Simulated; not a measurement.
# B4Rh5Ca2, r2SCAN: a self-consistent calculation at fixed positions

Program: an electronic-structure code (development build), plane waves with its own PAW datasets. The cell is disordered. It was generated, and needn't be a real material.

## Input

Lengths are in Å, energies in eV and positions fractional. Keys for the starting density, mixing and convergence are left out.

```yaml
crystal:
  lattice:
    - [5.361906, 0.233173, -0.957491]
    - [0.536058, 5.139622, -0.299199]
    - [-0.897731, 0.103176, 5.813317]
  atoms:
    - { symbol: B, position: [0.613091, 0.686044, 0.871224] }
    - { symbol: B, position: [0.450738, 0.810779, 0.351002] }
    - { symbol: B, position: [0.554734, 0.268356, 0.343872] }
    - { symbol: B, position: [0.772113, 0.290665, 0.167179] }
    - { symbol: Rh, position: [0.153298, 0.246859, 0.109988] }
    - { symbol: Rh, position: [0.830036, 0.399581, 0.703221] }
    - { symbol: Rh, position: [0.754009, 0.873939, 0.209252] }
    - { symbol: Ca, position: [0.291363, 0.525626, 0.547682] }
    - { symbol: Ca, position: [0.161214, 0.052578, 0.541915] }
    - { symbol: Rh, position: [0.25418, 0.784364, 0.962112] }
    - { symbol: Rh, position: [0.775856, 0.899771, 0.66623] }
kpoints:
  mp_grid: { grid: [4, 4, 3], shift: [0.5, 0.5, 0.0] }
magnetization:
  spin_polarized: false
scf:
  occupations: { method: fermi_dirac }
  lower_state_search: "off"
hamiltonian:
  pseudopotentials: { kind: paw }
  xc: r2scan
basis:
  ecutwfc: 500
```

## Result

- Free energy: -36341.3772 eV per cell, -3303.7616 eV per atom (its zero depends on the PAW datasets)
- Energy extrapolated to zero smearing: -36341.2763 eV per cell
- Valence electrons: 117
- k-points at the start of the run: 24
- Spin: not polarised

Electrons near each atom are the smooth valence density's integral over a sphere (radii in Å: B 1.15, Rh 1.40, Ca 1.40). The spheres may overlap, only waves up to 11 Å⁻¹ are summed, and the values aren't ionic charges.

| Atom | Electrons |
|---|---|
| B 1 | 2.90 |
| B 2 | 2.78 |
| B 3 | 2.79 |
| B 4 | 2.58 |
| Rh 5 | 16.40 |
| Rh 6 | 16.48 |
| Rh 7 | 16.49 |
| Ca 8 | 8.98 |
| Ca 9 | 8.97 |
| Rh 10 | 16.42 |
| Rh 11 | 16.53 |

Long-wave Fourier components of the smooth valence density, as its integral over the cell times exp(-iG·r), in electrons:

| h k l | d, Å | Re | Im |
|---|---|---|---|
| 0 0 1 | 5.568 | 2.14 | 6.94 |
| 0 1 0 | 5.114 | 12.2 | 8.41 |
| 1 0 0 | 5.106 | 13.8 | 4.47 |
| 1 0 -1 | 4.555 | 11.5 | -19.1 |
| 1 1 0 | 3.906 | -4.66 | -5.78 |
| 0 1 -1 | 3.778 | 6.42 | 14.1 |
| 0 1 1 | 3.755 | -2.13 | -5.48 |
| 1 1 -1 | 3.653 | -7.17 | -22.2 |
| 1 -1 0 | 3.377 | 8.37 | 18.1 |
| 1 0 1 | 3.279 | -6.43 | -8.14 |
| 1 -1 -1 | 3.196 | -14.7 | 15.6 |
| 1 1 1 | 2.879 | 6.25 | 3.87 |
| 1 0 -2 | 2.857 | -12.7 | -26.9 |
| 0 0 2 | 2.784 | -3.87 | -27.5 |

This state isn't known to be the ground state.
